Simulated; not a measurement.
# Ru4As2, a composed functional: a self-consistent calculation at fixed positions

Program: an electronic-structure code (development build), plane waves with its own PAW datasets. The cell is a known structure type with other elements put in, at an estimated volume. It was generated, and needn't be a real material.

## Input

Lengths are in Å, energies in eV and positions fractional. Keys for the starting density, mixing and convergence are left out.

```yaml
crystal:
  lattice:
    - [0.0, 3.618974, 3.618974]
    - [3.618974, 0.0, 3.618974]
    - [3.618974, 3.618974, 0.0]
  atoms:
    - { symbol: Ru, position: [0.625, 0.625, 0.625] }
    - { symbol: Ru, position: [0.125, 0.625, 0.625] }
    - { symbol: Ru, position: [0.625, 0.625, 0.125] }
    - { symbol: Ru, position: [0.625, 0.125, 0.625] }
    - { symbol: As, position: [0.0, 0.0, 0.0] }
    - { symbol: As, position: [0.25, 0.25, 0.25] }
kpoints:
  mp_grid: { grid: [4, 4, 4], shift: [0.0, 0.0, 0.0] }
magnetization:
  spin_polarized: false
scf:
  occupations: { method: fermi_dirac }
  lower_state_search: "off"
hamiltonian:
  pseudopotentials: { kind: paw }
  xc: { exchange: { pbe: 0.16, rpbe: 0.84 }, correlation: vwn5 }
basis:
  ecutwfc: 420
```

## Result

- Free energy: -33528.8665 eV per cell, -5588.1444 eV per atom (its zero depends on the PAW datasets)
- Energy extrapolated to zero smearing: -33528.7082 eV per cell
- Valence electrons: 94
- k-points at the start of the run: 8
- Spin: not polarised

Electrons near each atom are the smooth valence density's integral over a sphere (radii in Å: Ru 1.40, As 1.40). The spheres may overlap, only waves up to 11 Å⁻¹ are summed, and the values aren't ionic charges.

| Atom | Electrons |
|---|---|
| Ru 1 | 15.40 |
| Ru 2 | 15.40 |
| Ru 3 | 15.40 |
| Ru 4 | 15.40 |
| As 5 | 13.86 |
| As 6 | 13.86 |

Long-wave Fourier components of the smooth valence density, as its integral over the cell times exp(-iG·r), in electrons:

| h k l | d, Å | Re | Im |
|---|---|---|---|
| 0 0 1 | 4.179 | -5.33 | 5.33 |
| 0 1 0 | 4.179 | -5.33 | 5.33 |
| 1 0 0 | 4.179 | -5.33 | 5.33 |
| 1 1 1 | 4.179 | -5.33 | -5.33 |
| 0 1 -1 | 2.559 | 17.8 | 0.00 |
| 1 0 -1 | 2.559 | 17.8 | 0.00 |
| 1 1 2 | 2.559 | 17.8 | 0.00 |
| 1 2 1 | 2.559 | 17.8 | 0.00 |
| 1 -1 0 | 2.559 | 17.8 | 0.00 |
| 2 1 1 | 2.559 | 17.8 | 0.00 |
| 0 1 2 | 2.182 | 17.2 | 17.2 |
| 0 2 1 | 2.182 | 17.2 | 17.2 |
| 1 0 2 | 2.182 | 17.2 | 17.2 |
| 1 1 -1 | 2.182 | 17.2 | -17.2 |

This state isn't known to be the ground state.
